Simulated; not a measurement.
# Cr4As2, r2SCAN: a self-consistent calculation at fixed positions

Program: an electronic-structure code (development build), plane waves with its own PAW datasets. The cell matches entry 9008330 of the Crystallography Open Database, at 1.047 times its volume per atom.

## Input

Lengths are in Å, energies in eV and positions fractional. Keys for the starting density, mixing and convergence are left out.

```yaml
crystal:
  lattice:
    - [3.64777934, 0.0, 0.0]
    - [0.0, 3.64777934, 0.0]
    - [0.0, 0.0, 6.44167184]
  atoms:
    - { symbol: Cr, position: [0.0, 0.0, 0.0], spin: 3, spin_axis: [0.0, 0.0, 1.0] }
    - { symbol: Cr, position: [0.5, 0.5, 0.0], spin: -3, spin_axis: [0.0, 0.0, 1.0] }
    - { symbol: Cr, position: [0.5, 0.0, 0.675], spin: 3, spin_axis: [0.0, 0.0, 1.0] }
    - { symbol: Cr, position: [0.0, 0.5, 0.325], spin: -3, spin_axis: [0.0, 0.0, 1.0] }
    - { symbol: As, position: [0.5, 0.0, 0.275] }
    - { symbol: As, position: [0.0, 0.5, 0.725] }
kpoints:
  mp_grid: { grid: [5, 5, 3], shift: [0.5, 0.5, 0.5] }
magnetization:
  noncollinear: true
  spin_orbit: false
scf:
  occupations: { method: cold, width: 0.0127 }
hamiltonian:
  pseudopotentials: { kind: paw }
  xc: r2scan
basis:
  ecutwfc: 500
```

## Result

- Free energy: -23260.8778 eV per cell, -3876.8130 eV per atom (its zero depends on the PAW datasets)
- Energy extrapolated to zero smearing: -23260.8778 eV per cell
- Valence electrons: 86
- k-points at the start of the run: 18
- Spin: spinor wavefunctions
- Total spin moment of the cell: about (0.0, 0.0, 0.0) μB

Electrons near each atom are the smooth valence density's integral over a sphere (radii in Å: Cr 1.40, As 1.40). The spheres may overlap, only waves up to 11 Å⁻¹ are summed, and the values aren't ionic charges. The spin moments are the program's own, under a smooth weight round each atom that overlaps its neighbours', so an atom can show some of a neighbour's spin and they needn't add up to the total.

| Atom | Electrons | Spin moment (x, y, z), μB |
|---|---|---|
| Cr 1 | 13.72 | 0.00, 0.00, 2.53 |
| Cr 2 | 13.72 | 0.00, 0.00, -2.53 |
| Cr 3 | 13.36 | 0.00, 0.00, 2.95 |
| Cr 4 | 13.36 | 0.00, 0.00, -2.95 |
| As 5 | 14.57 | 0.00, 0.00, -0.01 |
| As 6 | 14.57 | 0.00, 0.00, 0.01 |

Long-wave Fourier components of the smooth valence density, as the integral over the cell of the density times exp(-iG·r), in electrons:

| h k l | d, Å | Re | Im |
|---|---|---|---|
| 0 0 1 | 6.442 | 9.64 | 0.00 |
| 0 0 2 | 3.221 | -11.9 | 0.00 |
| 0 1 1 | 3.174 | 0.00 | -3.25 |
| 0 1 -1 | 3.174 | 0.00 | 3.25 |
| 1 0 1 | 3.174 | 0.00 | 3.24 |
| 1 0 -1 | 3.174 | 0.00 | -3.24 |
| 1 1 0 | 2.579 | -18.2 | 0.00 |
| 1 -1 0 | 2.579 | -18.2 | 0.00 |
| 0 1 2 | 2.414 | 0.00 | -7.57 |
| 0 1 -2 | 2.414 | 0.00 | 7.57 |
| 1 0 2 | 2.414 | 0.00 | 7.49 |
| 1 0 -2 | 2.414 | 0.00 | -7.49 |
| 1 1 1 | 2.394 | 25.6 | 0.00 |
| 1 1 -1 | 2.394 | 25.6 | 0.00 |

This state isn't known to be the ground state.
